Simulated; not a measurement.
# Cs2Ge2Cd2Te6, revPBE: a self-consistent calculation at fixed positions

Program: an electronic-structure code (development build), plane waves with its own PAW datasets. The cell is a known structure type with other elements put in, at an estimated volume. It was generated, and needn't be a real material.

## Input

Lengths are in Å, energies in eV and positions fractional. Keys for the starting density, mixing and convergence are left out.

```yaml
crystal:
  lattice:
    - [4.412078, 0.0, 0.0]
    - [2.206039, -8.205299, 0.0]
    - [0.0, 0.0, -11.555768]
  atoms:
    - { symbol: Cs, position: [0.74723, 0.50554, 0.75] }
    - { symbol: Cs, position: [0.25277, 0.49446, 0.25] }
    - { symbol: Ge, position: [0.0, 0.0, 0.5] }
    - { symbol: Ge, position: [0.0, 0.0, 0.0] }
    - { symbol: Cd, position: [0.45971, 0.08058, 0.75] }
    - { symbol: Cd, position: [0.54029, 0.91942, 0.25] }
    - { symbol: Te, position: [0.37517, 0.24966, 0.54772] }
    - { symbol: Te, position: [0.62483, 0.75034, 0.04772] }
    - { symbol: Te, position: [0.62483, 0.75034, 0.45228] }
    - { symbol: Te, position: [0.37517, 0.24966, 0.95228] }
    - { symbol: Te, position: [0.06411, 0.87178, 0.75] }
    - { symbol: Te, position: [0.93589, 0.12822, 0.25] }
kpoints:
  mp_grid: { grid: [4, 3, 2], shift: [0.0, 0.5, 0.5] }
magnetization:
  spin_polarized: false
scf:
  occupations: { method: fermi_dirac }
  lower_state_search: "off"
hamiltonian:
  pseudopotentials: { kind: paw }
  xc: revpbe
basis:
  ecutwfc: 420
```

## Result

- Free energy: -78396.0563 eV per cell, -6533.0047 eV per atom (its zero depends on the PAW datasets)
- Energy extrapolated to zero smearing: -78395.9117 eV per cell
- Valence electrons: 182
- k-points at the start of the run: 7
- Spin: not polarised

Electrons near each atom are the smooth valence density's integral over a sphere (radii in Å: Cs 1.40, Ge 1.40, Cd 1.40, Te 1.40). The spheres may overlap, only waves up to 11 Å⁻¹ are summed, and the values aren't ionic charges.

| Atom | Electrons |
|---|---|
| Cs 1 | 6.72 |
| Cs 2 | 6.72 |
| Ge 3 | 12.44 |
| Ge 4 | 12.44 |
| Cd 5 | 18.85 |
| Cd 6 | 18.85 |
| Te 7 | 14.10 |
| Te 8 | 14.10 |
| Te 9 | 14.10 |
| Te 10 | 14.10 |
| Te 11 | 14.16 |
| Te 12 | 14.16 |

Long-wave Fourier components of the smooth valence density, as its integral over the cell times exp(-iG·r), in electrons:

| h k l | d, Å | Re | Im |
|---|---|---|---|
| 0 1 0 | 8.205 | 64.5 | 0.00 |
| 0 1 1 | 6.690 | 13.5 | 0.00 |
| 0 1 -1 | 6.690 | -13.5 | 0.00 |
| 0 0 2 | 5.778 | -5.69 | 0.00 |
| 0 1 2 | 4.724 | -12.3 | 0.00 |
| 0 1 -2 | 4.724 | -12.3 | 0.00 |
| 1 0 0 | 4.261 | -20.8 | 0.00 |
| 1 1 0 | 4.261 | -20.8 | 0.00 |
| 0 2 0 | 4.103 | 0.46 | 0.00 |
| 1 0 1 | 3.998 | 17.3 | 0.00 |
| 1 0 -1 | 3.998 | -17.3 | 0.00 |
| 1 1 1 | 3.998 | -17.3 | 0.00 |
| 1 1 -1 | 3.998 | 17.3 | 0.00 |
| 0 2 1 | 3.866 | 4.21 | 0.00 |

This state isn't known to be the ground state.
